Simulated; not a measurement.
# Br2K2F8, r2SCAN: a self-consistent calculation at fixed positions

Program: an electronic-structure code (development build), plane waves with its own PAW datasets. The cell is strained, with displaced atoms. It was generated, and needn't be a real material.

## Input

Lengths are in Å, energies in eV and positions fractional. Keys for the starting density, mixing and convergence are left out.

```yaml
crystal:
  lattice:
    - [0.005329, 6.125588, 0.005196]
    - [6.113617, 0.005329, 0.004671]
    - [3.055242, 3.060752, -5.54041]
  atoms:
    - { symbol: Br, position: [0.525099, 0.985801, 0.005581] }
    - { symbol: Br, position: [0.999755, 0.511685, 0.996044] }
    - { symbol: K, position: [0.795218, 0.764905, 0.490037] }
    - { symbol: K, position: [0.241431, 0.261769, 0.512318] }
    - { symbol: F, position: [0.529646, 0.007395, 0.231517] }
    - { symbol: F, position: [0.023869, 0.201535, 0.271228] }
    - { symbol: F, position: [0.235375, 0.721379, 0.265249] }
    - { symbol: F, position: [0.711442, 0.558851, 0.267735] }
    - { symbol: F, position: [0.948024, 0.769843, 0.775241] }
    - { symbol: F, position: [0.452141, 0.95765, 0.789749] }
    - { symbol: F, position: [0.289374, 0.455798, 0.726207] }
    - { symbol: F, position: [0.751427, 0.250308, 0.751236] }
kpoints:
  mp_grid: { grid: [4, 4, 3], shift: [0.0, 0.5, 0.5] }
magnetization:
  spin_polarized: false
scf:
  occupations: { method: fermi_dirac }
  lower_state_search: "off"
hamiltonian:
  pseudopotentials: { kind: paw }
  xc: r2scan
basis:
  ecutwfc: 500
```

## Result

- Free energy: -15144.1414 eV per cell, -1262.0118 eV per atom (its zero depends on the PAW datasets)
- Energy extrapolated to zero smearing: -15144.1305 eV per cell
- Valence electrons: 88
- k-points at the start of the run: 24
- Spin: not polarised

Electrons near each atom are the smooth valence density's integral over a sphere (radii in Å: Br 1.40, K 1.40, F 0.96). The spheres may overlap, only waves up to 11 Å⁻¹ are summed, and the values aren't ionic charges.

| Atom | Electrons |
|---|---|
| Br 1 | 7.83 |
| Br 2 | 6.13 |
| K 3 | 7.86 |
| K 4 | 7.86 |
| F 5 | 6.86 |
| F 6 | 6.65 |
| F 7 | 6.74 |
| F 8 | 6.62 |
| F 9 | 6.71 |
| F 10 | 6.77 |
| F 11 | 6.62 |
| F 12 | 6.79 |

Long-wave Fourier components of the smooth valence density, as its integral over the cell times exp(-iG·r), in electrons:

| h k l | d, Å | Re | Im |
|---|---|---|---|
| 0 0 1 | 5.545 | -4.21 | -0.24 |
| 1 0 0 | 5.366 | -0.14 | 0.77 |
| 1 0 1 | 5.358 | -3.58 | 1.50 |
| 0 1 0 | 5.357 | 2.18 | 2.88 |
| 0 1 1 | 5.351 | 7.39 | 1.53 |
| 1 1 1 | 4.331 | -16.5 | -1.88 |
| 1 -1 0 | 4.323 | -8.06 | 1.89 |
| 1 1 0 | 3.417 | -17.5 | 2.22 |
| 1 -1 -1 | 3.410 | -21.5 | -0.59 |
| 1 1 2 | 3.409 | -13.4 | 2.99 |
| 1 -1 1 | 3.409 | -17.6 | -1.26 |
| 1 0 -1 | 3.167 | -3.75 | 2.01 |
| 0 1 -1 | 3.166 | 0.36 | 2.46 |
| 1 0 2 | 3.163 | 0.99 | 2.13 |

This state isn't known to be the ground state.
